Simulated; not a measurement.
# KErS2, PBE: a self-consistent calculation at fixed positions

Program: an electronic-structure code (development build), plane waves with its own PAW datasets. The cell matches entry 2020014 of the Crystallography Open Database, at 1.019 times its volume per atom.

## Input

Lengths are in Å, energies in eV and positions fractional. Keys for the starting density, mixing and convergence are left out.

```yaml
crystal:
  lattice:
    - [2.009255, 3.48013, 0.0]
    - [-2.009255, 3.48013, 0.0]
    - [-2.009255, 1.16004, 7.334318]
  atoms:
    - { symbol: K, position: [0.0, 0.0, 0.0] }
    - { symbol: Er, position: [0.5, 0.0, 0.5] }
    - { symbol: S, position: [0.23407, 0.53186, 0.70221] }
    - { symbol: S, position: [0.76593, 0.46814, 0.29779] }
kpoints:
  mp_grid: { grid: [5, 5, 3], shift: [0.0, 0.0, 0.0] }
magnetization:
  spin_polarized: false
scf:
  occupations: { method: fermi_dirac }
  lower_state_search: "off"
hamiltonian:
  pseudopotentials: { kind: paw }
  xc: pbe
basis:
  ecutwfc: 420
```

## Result

- Free energy: -15434.7254 eV per cell, -3858.6814 eV per atom (its zero depends on the PAW datasets)
- Energy extrapolated to zero smearing: -15434.4399 eV per cell
- Valence electrons: 43
- k-points at the start of the run: 24
- Spin: not polarised

Electrons near each atom are the smooth valence density's integral over a sphere (radii in Å: K 1.40, Er 1.40, S 1.32). The spheres may overlap, only waves up to 11 Å⁻¹ are summed, and the values aren't ionic charges.

| Atom | Electrons |
|---|---|
| K 1 | 7.86 |
| Er 2 | 19.94 |
| S 3 | 5.35 |
| S 4 | 5.35 |

Long-wave Fourier components of the smooth valence density, as its integral over the cell times exp(-iG·r), in electrons:

| h k l | d, Å | Re | Im |
|---|---|---|---|
| 0 0 1 | 7.334 | -15.4 | 0.00 |
| 0 0 2 | 3.667 | 16.2 | 0.00 |
| 1 1 0 | 3.437 | -9.34 | 0.00 |
| 0 1 1 | 3.437 | -9.34 | 0.00 |
| 1 0 0 | 3.437 | -9.34 | 0.00 |
| 1 0 -1 | 3.318 | 14.7 | 0.00 |
| 1 1 1 | 3.318 | 14.7 | 0.00 |
| 0 1 0 | 3.318 | 14.7 | 0.00 |
| 1 1 -1 | 2.941 | 24.1 | 0.00 |
| 0 1 2 | 2.941 | 24.1 | 0.00 |
| 1 0 1 | 2.941 | 24.1 | 0.00 |
| 0 1 -1 | 2.730 | -6.86 | 0.00 |
| 1 0 -2 | 2.730 | -6.86 | 0.00 |
| 1 1 2 | 2.730 | -6.86 | 0.00 |

This state isn't known to be the ground state.
